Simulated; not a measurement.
# La2Rh2O2Te2, a composed functional: a self-consistent calculation at fixed positions

Program: an electronic-structure code (development build), plane waves with its own PAW datasets. The cell is a known structure type with other elements put in, then strained and with its atoms displaced. It was generated, and needn't be a real material.

## Input

Lengths are in Å, energies in eV and positions fractional. Keys for the starting density, mixing and convergence are left out.

```yaml
crystal:
  lattice:
    - [4.456054, 0.013578, 0.010122]
    - [0.013578, 4.480152, -0.003156]
    - [0.020263, -0.006318, 8.978356]
  atoms:
    - { symbol: La, position: [0.234993, 0.234204, 0.19137] }
    - { symbol: La, position: [0.761977, 0.746895, 0.832876] }
    - { symbol: Rh, position: [0.758251, 0.219442, 0.489326] }
    - { symbol: Rh, position: [0.270945, 0.723633, 0.509237] }
    - { symbol: O, position: [0.783516, 0.23618, 0.997922] }
    - { symbol: O, position: [0.255371, 0.755319, 0.008477] }
    - { symbol: Te, position: [0.246686, 0.267842, 0.640148] }
    - { symbol: Te, position: [0.791718, 0.731212, 0.372033] }
kpoints:
  mp_grid: { grid: [4, 4, 2], shift: [0.5, 0.5, 0.5] }
magnetization:
  spin_polarized: false
scf:
  occupations: { method: fermi_dirac }
  lower_state_search: "off"
hamiltonian:
  pseudopotentials: { kind: paw }
  xc: { exchange: { rpbe: 0.59, pbe: 0.41 }, correlation: lyp }
basis:
  ecutwfc: 420
```

## Result

- Free energy: -40416.4685 eV per cell, -5052.0586 eV per atom (its zero depends on the PAW datasets)
- Energy extrapolated to zero smearing: -40416.4042 eV per cell
- Valence electrons: 100
- k-points at the start of the run: 16
- Spin: not polarised

Electrons near each atom are the smooth valence density's integral over a sphere (radii in Å: La 1.40, Rh 1.40, O 0.95, Te 1.40). The spheres may overlap, only waves up to 11 Å⁻¹ are summed, and the values aren't ionic charges.

| Atom | Electrons |
|---|---|
| La 1 | 8.05 |
| La 2 | 8.04 |
| Rh 3 | 16.57 |
| Rh 4 | 16.62 |
| O 5 | 5.50 |
| O 6 | 5.50 |
| Te 7 | 14.42 |
| Te 8 | 14.49 |

Long-wave Fourier components of the smooth valence density, as its integral over the cell times exp(-iG·r), in electrons:

| h k l | d, Å | Re | Im |
|---|---|---|---|
| 0 0 1 | 8.978 | -31.8 | -0.26 |
| 0 0 2 | 4.489 | 27.3 | 1.30 |
| 0 1 0 | 4.480 | -1.29 | 0.08 |
| 1 0 0 | 4.456 | 4.44 | -0.45 |
| 0 1 -1 | 4.011 | -3.06 | 1.06 |
| 0 1 1 | 4.006 | 7.51 | -0.82 |
| 1 0 1 | 3.999 | 7.81 | -2.00 |
| 1 0 -1 | 3.984 | -7.53 | 2.46 |
| 0 1 -2 | 3.173 | 23.4 | 2.50 |
| 1 0 2 | 3.170 | -29.9 | 5.14 |
| 1 1 0 | 3.169 | 3.71 | 2.79 |
| 0 1 2 | 3.169 | -21.7 | 2.60 |
| 1 0 -2 | 3.155 | 28.4 | -0.17 |
| 1 -1 0 | 3.150 | -3.46 | 4.66 |

This state isn't known to be the ground state.
